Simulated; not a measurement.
# La2V4, r2SCAN: a self-consistent calculation at fixed positions

Program: an electronic-structure code (development build), plane waves with its own PAW datasets. The cell is a known structure type with other elements put in, then strained and with its atoms displaced. It was generated, and needn't be a real material.

## Input

Lengths are in Å, energies in eV and positions fractional. Keys for the starting density, mixing and convergence are left out.

```yaml
crystal:
  lattice:
    - [-0.01789, 4.022614, 4.017868]
    - [3.997392, 0.007224, 3.992754]
    - [4.01751, 4.017617, -0.012894]
  atoms:
    - { symbol: La, position: [0.989285, 0.989988, 0.973426] }
    - { symbol: La, position: [0.245629, 0.286319, 0.228062] }
    - { symbol: V, position: [0.623362, 0.614889, 0.63138] }
    - { symbol: V, position: [0.153182, 0.62844, 0.642965] }
    - { symbol: V, position: [0.60939, 0.631758, 0.139969] }
    - { symbol: V, position: [0.592451, 0.119538, 0.619307] }
kpoints:
  mp_grid: { grid: [4, 4, 4], shift: [0.0, 0.0, 0.0] }
magnetization:
  spin_polarized: false
scf:
  occupations: { method: tetrahedron }
  lower_state_search: "off"
hamiltonian:
  pseudopotentials: { kind: paw }
  xc: r2scan
basis:
  ecutwfc: 500
```

## Result

- Free energy: -24193.6384 eV per cell, -4032.2731 eV per atom (its zero depends on the PAW datasets)
- Valence electrons: 74
- k-points at the start of the run: 36
- Spin: not polarised

Electrons near each atom are the smooth valence density's integral over a sphere (radii in Å: La 1.40, V 1.40). The spheres may overlap, only waves up to 11 Å⁻¹ are summed, and the values aren't ionic charges.

| Atom | Electrons |
|---|---|
| La 1 | 8.37 |
| La 2 | 8.37 |
| V 3 | 12.04 |
| V 4 | 12.06 |
| V 5 | 11.99 |
| V 6 | 11.98 |

Long-wave Fourier components of the smooth valence density, as its integral over the cell times exp(-iG·r), in electrons:

| h k l | d, Å | Re | Im |
|---|---|---|---|
| 1 0 0 | 4.654 | -11.5 | 4.72 |
| 0 0 1 | 4.647 | -7.00 | 9.41 |
| 1 1 1 | 4.627 | -8.11 | -4.56 |
| 0 1 0 | 4.616 | -9.37 | 8.93 |
| 1 0 1 | 4.016 | 4.88 | 0.27 |
| 0 1 1 | 4.016 | -0.58 | 1.88 |
| 1 1 0 | 4.012 | 1.00 | 1.54 |
| 1 0 -1 | 2.852 | 7.33 | 0.06 |
| 2 1 1 | 2.843 | 7.08 | 8.66 |
| 1 1 2 | 2.841 | 5.91 | 2.10 |
| 1 -1 0 | 2.839 | 7.27 | 1.57 |
| 0 1 -1 | 2.834 | 6.95 | -0.49 |
| 1 2 1 | 2.825 | 6.77 | -6.16 |
| 1 -1 -1 | 2.428 | 10.2 | 13.3 |

This state isn't known to be the ground state.
